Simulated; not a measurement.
# Os2Cr6, r2SCAN: a self-consistent calculation at fixed positions

Program: an electronic-structure code (development build), plane waves with its own PAW datasets. The cell matches entry 1525450 of the Crystallography Open Database, at 1.012 times its volume per atom.

## Input

Lengths are in Å, energies in eV and positions fractional. Keys for the starting density, mixing and convergence are left out.

```yaml
crystal:
  lattice:
    - [4.694916, 0.0, 0.0]
    - [0.0, 4.694916, 0.0]
    - [0.0, 0.0, 4.694916]
  atoms:
    - { symbol: Os, position: [0.0, 0.0, 0.0] }
    - { symbol: Os, position: [0.5, 0.5, 0.5] }
    - { symbol: Cr, position: [0.25, 0.0, 0.5] }
    - { symbol: Cr, position: [0.5, 0.75, 0.0] }
    - { symbol: Cr, position: [0.75, 0.0, 0.5] }
    - { symbol: Cr, position: [0.5, 0.25, 0.0] }
    - { symbol: Cr, position: [0.0, 0.5, 0.75] }
    - { symbol: Cr, position: [0.0, 0.5, 0.25] }
kpoints:
  mp_grid: { grid: [4, 4, 4], shift: [0.5, 0.5, 0.5] }
magnetization:
  spin_polarized: false
scf:
  occupations: { method: fermi_dirac }
  lower_state_search: "off"
hamiltonian:
  pseudopotentials: { kind: paw }
  xc: r2scan
basis:
  ecutwfc: 500
```

## Result

- Free energy: -43089.7029 eV per cell, -5386.2129 eV per atom (its zero depends on the PAW datasets)
- Energy extrapolated to zero smearing: -43089.5454 eV per cell
- Valence electrons: 116
- k-points at the start of the run: 4
- Spin: not polarised

Electrons near each atom are the smooth valence density's integral over a sphere (radii in Å: Os 1.40, Cr 1.40). The spheres may overlap, only waves up to 11 Å⁻¹ are summed, and the values aren't ionic charges.

| Atom | Electrons |
|---|---|
| Os 1 | 15.13 |
| Os 2 | 15.13 |
| Cr 3 | 13.81 |
| Cr 4 | 13.81 |
| Cr 5 | 13.81 |
| Cr 6 | 13.81 |
| Cr 7 | 13.81 |
| Cr 8 | 13.81 |

Long-wave Fourier components of the smooth valence density, as its integral over the cell times exp(-iG·r), in electrons:

| h k l | d, Å | Re | Im |
|---|---|---|---|
| 0 0 2 | 2.348 | 28.8 | 0.00 |
| 0 2 0 | 2.348 | 28.8 | 0.00 |
| 2 0 0 | 2.348 | 28.8 | 0.00 |
| 0 1 2 | 2.100 | 27.5 | 0.00 |
| 0 1 -2 | 2.100 | 27.5 | 0.00 |
| 0 2 1 | 2.100 | -27.5 | 0.00 |
| 0 2 -1 | 2.100 | -27.5 | 0.00 |
| 1 0 2 | 2.100 | -27.5 | 0.00 |
| 1 0 -2 | 2.100 | -27.5 | 0.00 |
| 1 2 0 | 2.100 | 27.5 | 0.00 |
| 1 -2 0 | 2.100 | 27.5 | 0.00 |
| 2 0 1 | 2.100 | 27.5 | 0.00 |
| 2 0 -1 | 2.100 | 27.5 | 0.00 |
| 2 1 0 | 2.100 | -27.5 | 0.00 |

This state isn't known to be the ground state.
